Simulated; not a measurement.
# GdMn2Si2, a composed functional: a self-consistent calculation at fixed positions

Program: an electronic-structure code (development build), plane waves with its own PAW datasets. The cell is a crystal's, with a point defect. It was generated, and needn't be a real material.

## Input

Lengths are in Å, energies in eV and positions fractional. Keys for the starting density, mixing and convergence are left out.

```yaml
crystal:
  lattice:
    - [3.997193, 0.066503, 0.011008]
    - [0.066503, 4.120551, 0.070367]
    - [0.019626, 0.125455, 6.970388]
  atoms:
    - { symbol: Gd, position: [0.690734, 0.745583, 0.366974] }
    - { symbol: Mn, position: [0.780941, 0.25265, 0.984482] }
    - { symbol: Mn, position: [0.241031, 0.697393, 0.95359] }
    - { symbol: Si, position: [0.236098, 0.24605, 0.205442] }
    - { symbol: Si, position: [0.766312, 0.785119, 0.790321] }
kpoints:
  mp_grid: { grid: [5, 5, 3], shift: [0.5, 0.5, 0.0] }
magnetization:
  spin_polarized: false
scf:
  occupations: { method: fermi_dirac, width: 0.0204 }
  lower_state_search: "off"
hamiltonian:
  pseudopotentials: { kind: paw }
  xc: { exchange: { rpw86: 0.33, rpbe: 0.67 }, correlation: vwn5 }
basis:
  ecutwfc: 420
```

## Result

- Free energy: -18613.7186 eV per cell, -3722.7437 eV per atom (its zero depends on the PAW datasets)
- Energy extrapolated to zero smearing: -18613.7085 eV per cell
- Valence electrons: 56
- k-points at the start of the run: 38
- Spin: not polarised

Electrons near each atom are the smooth valence density's integral over a sphere (radii in Å: Gd 1.40, Mn 1.40, Si 1.40). The spheres may overlap, only waves up to 11 Å⁻¹ are summed, and the values aren't ionic charges.

| Atom | Electrons |
|---|---|
| Gd 1 | 15.83 |
| Mn 2 | 14.50 |
| Mn 3 | 14.54 |
| Si 4 | 3.43 |
| Si 5 | 3.57 |

Long-wave Fourier components of the smooth valence density, as its integral over the cell times exp(-iG·r), in electrons:

| h k l | d, Å | Re | Im |
|---|---|---|---|
| 0 0 1 | 6.967 | 18.3 | -6.41 |
| 0 1 0 | 4.117 | -3.99 | 12.3 |
| 1 0 0 | 3.996 | -1.26 | 11.7 |
| 0 1 1 | 3.600 | 0.18 | -9.66 |
| 0 1 -1 | 3.491 | -7.12 | -8.41 |
| 0 0 2 | 3.484 | 16.4 | 20.0 |
| 1 0 1 | 3.473 | 13.1 | -3.46 |
| 1 0 -1 | 3.459 | -1.52 | -10.7 |
| 1 1 0 | 2.915 | 7.84 | -2.08 |
| 1 -1 0 | 2.822 | -8.10 | 8.07 |
| 1 1 1 | 2.717 | 19.8 | 14.2 |
| 0 1 2 | 2.706 | -16.6 | -4.76 |
| 1 1 -1 | 2.663 | 27.4 | -5.91 |
| 1 -1 -1 | 2.634 | -25.2 | 12.1 |

A later search on this cell and these settings reached a state 1.7 meV per atom lower, so the state above isn't the ground state.
